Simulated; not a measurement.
# ZnWO6Sr2, a composed functional: a self-consistent calculation at fixed positions

Program: an electronic-structure code (development build), plane waves with its own PAW datasets. The cell matches entry 1541623 of the Crystallography Open Database, at 1.041 times its volume per atom.

## Input

Lengths are in Å, energies in eV and positions fractional. Keys for the starting density, mixing and convergence are left out.

```yaml
crystal:
  lattice:
    - [0.0, 4.031533, 4.031533]
    - [4.031533, 0.0, 4.031533]
    - [4.031533, 4.031533, 0.0]
  atoms:
    - { symbol: Zn, position: [0.5, 0.5, 0.5] }
    - { symbol: W, position: [0.0, 0.0, 0.0] }
    - { symbol: O, position: [0.725, 0.275, 0.275] }
    - { symbol: O, position: [0.275, 0.725, 0.275] }
    - { symbol: O, position: [0.275, 0.725, 0.725] }
    - { symbol: O, position: [0.725, 0.275, 0.725] }
    - { symbol: O, position: [0.275, 0.275, 0.725] }
    - { symbol: O, position: [0.725, 0.725, 0.275] }
    - { symbol: Sr, position: [0.25, 0.25, 0.25] }
    - { symbol: Sr, position: [0.75, 0.75, 0.75] }
kpoints:
  mp_grid: { grid: [2, 2, 2], shift: [0, 0, 0] }
magnetization:
  spin_polarized: false
scf:
  occupations: { method: methfessel_paxton, width: 0.1827 }
hamiltonian:
  pseudopotentials: { kind: paw }
  xc:
    exchange: hjs_pbesol
    correlation: pbesol
    exx: { coeff: 0.236, omega: 0.158 }
basis:
  ecutwfc: 420
```

## Result

The hybrid ran on the mesh above. Its free energy and density were then corrected to a 4×4×4 mesh, by adding the change that a PBEsol run showed between the two meshes.

- Free energy: -23972.7725 eV per cell, -2397.2773 eV per atom (its zero depends on the PAW datasets)
- Valence electrons: 82
- k-points at the start of the run: 3
- Spin: not polarised

Electrons near each atom are the smooth valence density's integral over a sphere (radii in Å: Zn 1.40, W 1.40, O 0.95, Sr 1.40). The spheres may overlap, only waves up to 11 Å⁻¹ are summed, and the values aren't ionic charges.

| Atom | Electrons |
|---|---|
| Zn 1 | 14.02 |
| W 2 | 11.79 |
| O 3 | 5.65 |
| O 4 | 5.65 |
| O 5 | 5.65 |
| O 6 | 5.65 |
| O 7 | 5.65 |
| O 8 | 5.65 |
| Sr 9 | 7.95 |
| Sr 10 | 7.95 |

Long-wave Fourier components of the smooth valence density, as its integral over the cell times exp(-iG·r), in electrons:

| h k l | d, Å | Re | Im |
|---|---|---|---|
| 0 0 1 | 4.655 | -5.07 | 0.00 |
| 0 1 0 | 4.655 | -5.07 | 0.00 |
| 1 0 0 | 4.655 | -5.07 | 0.00 |
| 1 1 1 | 4.655 | -5.07 | 0.00 |
| 0 1 1 | 4.032 | 17.3 | 0.00 |
| 1 0 1 | 4.032 | 17.3 | 0.00 |
| 1 1 0 | 4.032 | 17.3 | 0.00 |
| 0 1 -1 | 2.851 | 15.6 | 0.00 |
| 1 0 -1 | 2.851 | 15.6 | 0.00 |
| 1 1 2 | 2.851 | 15.6 | 0.00 |
| 1 -1 0 | 2.851 | 15.6 | 0.00 |
| 1 2 1 | 2.851 | 15.6 | 0.00 |
| 2 1 1 | 2.851 | 15.6 | 0.00 |
| 0 1 2 | 2.431 | -1.04 | 0.00 |

This state isn't known to be the ground state.
